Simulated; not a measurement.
# FeS, r2SCAN: a self-consistent calculation at fixed positions

Program: an electronic-structure code (development build), plane waves with its own PAW datasets. The cell is a known structure type with other elements put in, at an estimated volume. It was generated, and needn't be a real material.

## Input

Lengths are in Å, energies in eV and positions fractional. Keys for the starting density, mixing and convergence are left out.

```yaml
crystal:
  lattice:
    - [0.0, 2.61815969, 2.61815969]
    - [2.61815969, 0.0, 2.61815969]
    - [2.61815969, 2.61815969, 0.0]
  atoms:
    - { symbol: Fe, position: [0.0, 0.0, 0.0], spin: 4.0 }
    - { symbol: S, position: [0.5, 0.5, 0.5] }
kpoints:
  mp_grid: { grid: [6, 6, 6], shift: [0.0, 0.0, 0.0] }
magnetization:
  spin_polarized: true
scf:
  occupations: { method: gaussian, width: 0.0321 }
hamiltonian:
  pseudopotentials: { kind: paw }
  xc: r2scan
basis:
  ecutwfc: 500
```

## Result

- Free energy: -5392.2000 eV per cell, -2696.1000 eV per atom (its zero depends on the PAW datasets)
- Energy extrapolated to zero smearing: -5392.1999 eV per cell
- Valence electrons: 22
- k-points at the start of the run: 112 (the crystal's symmetry wasn't imposed)
- Spin: collinear
- Total spin moment of the cell: about 4.0 μB

Electrons near each atom are the smooth valence density's integral over a sphere (radii in Å: Fe 1.40, S 1.32). The spheres may overlap, only waves up to 11 Å⁻¹ are summed, and the values aren't ionic charges. The spin moments are the program's own, from other spheres that don't overlap.

| Atom | Electrons | Spin moment, μB |
|---|---|---|
| Fe 1 | 14.95 | 3.62 |
| S 2 | 5.40 | 0.23 |

Long-wave Fourier components of the smooth valence density, as the integral over the cell of the density times exp(-iG·r), in electrons:

| h k l | d, Å | Re | Im |
|---|---|---|---|
| 0 0 1 | 3.023 | 8.66 | 0.00 |
| 0 1 0 | 3.023 | 8.57 | 0.00 |
| 1 0 0 | 3.023 | 8.67 | 0.00 |
| 1 1 1 | 3.023 | 8.66 | 0.00 |
| 0 1 1 | 2.618 | 12.4 | 0.00 |
| 1 0 1 | 2.618 | 12.4 | 0.00 |
| 1 1 0 | 2.618 | 12.4 | 0.00 |
| 0 1 -1 | 1.851 | 8.23 | 0.00 |
| 1 0 -1 | 1.851 | 8.43 | 0.00 |
| 1 1 2 | 1.851 | 8.43 | 0.00 |
| 1 2 1 | 1.851 | 8.23 | 0.00 |
| 1 -1 0 | 1.851 | 8.23 | 0.00 |
| 2 1 1 | 1.851 | 8.43 | 0.00 |
| 0 1 2 | 1.579 | 6.58 | 0.00 |

This state isn't known to be the ground state.
